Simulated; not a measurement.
# Co2VGa, a composed functional: a self-consistent calculation at fixed positions

Program: an electronic-structure code (development build), plane waves with its own PAW datasets. The cell is strained, with displaced atoms. It was generated, and needn't be a real material.

## Input

Lengths are in Å, energies in eV and positions fractional. Keys for the starting density, mixing and convergence are left out.

```yaml
crystal:
  lattice:
    - [-0.004548, 2.865057, 2.85233]
    - [2.86151, 0.011434, 2.836348]
    - [2.85612, 2.843685, 0.016824]
  atoms:
    - { symbol: Co, position: [0.27042, 0.256549, 0.231257], spin: 3.0 }
    - { symbol: Co, position: [0.753644, 0.794584, 0.739433], spin: 3.0 }
    - { symbol: V, position: [0.49173, 0.475995, 0.518301], spin: 2.0 }
    - { symbol: Ga, position: [0.995848, 0.009539, 1.6e-05], spin: 0.0 }
kpoints:
  mp_grid: { grid: [5, 6, 6], shift: [0, 0, 0] }
magnetization:
  spin_polarized: true
scf:
  occupations: { method: fermi_dirac }
hamiltonian:
  pseudopotentials: { kind: paw }
  xc:
    exchange: pbe
    correlation: pbe
    exx: { coeff: 0.413, omega: 0.113 }
basis:
  ecutwfc: 420
```

## Result

- Free energy: -16941.7879 eV per cell, -4235.4470 eV per atom (its zero depends on the PAW datasets)
- Energy extrapolated to zero smearing: -16941.7843 eV per cell
- Valence electrons: 60
- k-points at the start of the run: 92
- Spin: collinear
- Total spin moment of the cell: about 1.9 μB

Electrons near each atom are the smooth valence density's integral over a sphere (radii in Å: Co 1.39, V 1.40, Ga 1.40). The spheres may overlap, only waves up to 11 Å⁻¹ are summed, and the values aren't ionic charges. The spin moments are the program's own, from other spheres that don't overlap.

| Atom | Electrons | Spin moment, μB |
|---|---|---|
| Co 1 | 17.09 | 1.84 |
| Co 2 | 17.13 | 1.82 |
| V 3 | 12.56 | -1.40 |
| Ga 4 | 12.72 | 0.04 |

Long-wave Fourier components of the smooth valence density, as the integral over the cell of the density times exp(-iG·r), in electrons:

| h k l | d, Å | Re | Im |
|---|---|---|---|
| 1 0 0 | 3.305 | -0.66 | -0.12 |
| 1 1 1 | 3.298 | -1.68 | -0.78 |
| 0 1 0 | 3.280 | 3.95 | -2.45 |
| 0 0 1 | 3.272 | 1.49 | 1.10 |
| 0 1 1 | 2.861 | -7.46 | 1.44 |
| 1 0 1 | 2.849 | -7.77 | -0.69 |
| 1 1 0 | 2.836 | -7.14 | 7.09 |
| 1 -1 0 | 2.022 | 31.6 | 1.69 |
| 2 1 1 | 2.021 | 31.5 | -3.47 |
| 1 1 2 | 2.015 | 31.8 | -1.38 |
| 1 2 1 | 2.014 | 30.4 | -4.96 |
| 1 0 -1 | 2.014 | 31.5 | -2.08 |
| 0 1 -1 | 1.998 | 30.7 | -3.69 |
| 1 -1 -1 | 1.726 | 4.76 | 0.39 |

This state isn't known to be the ground state.
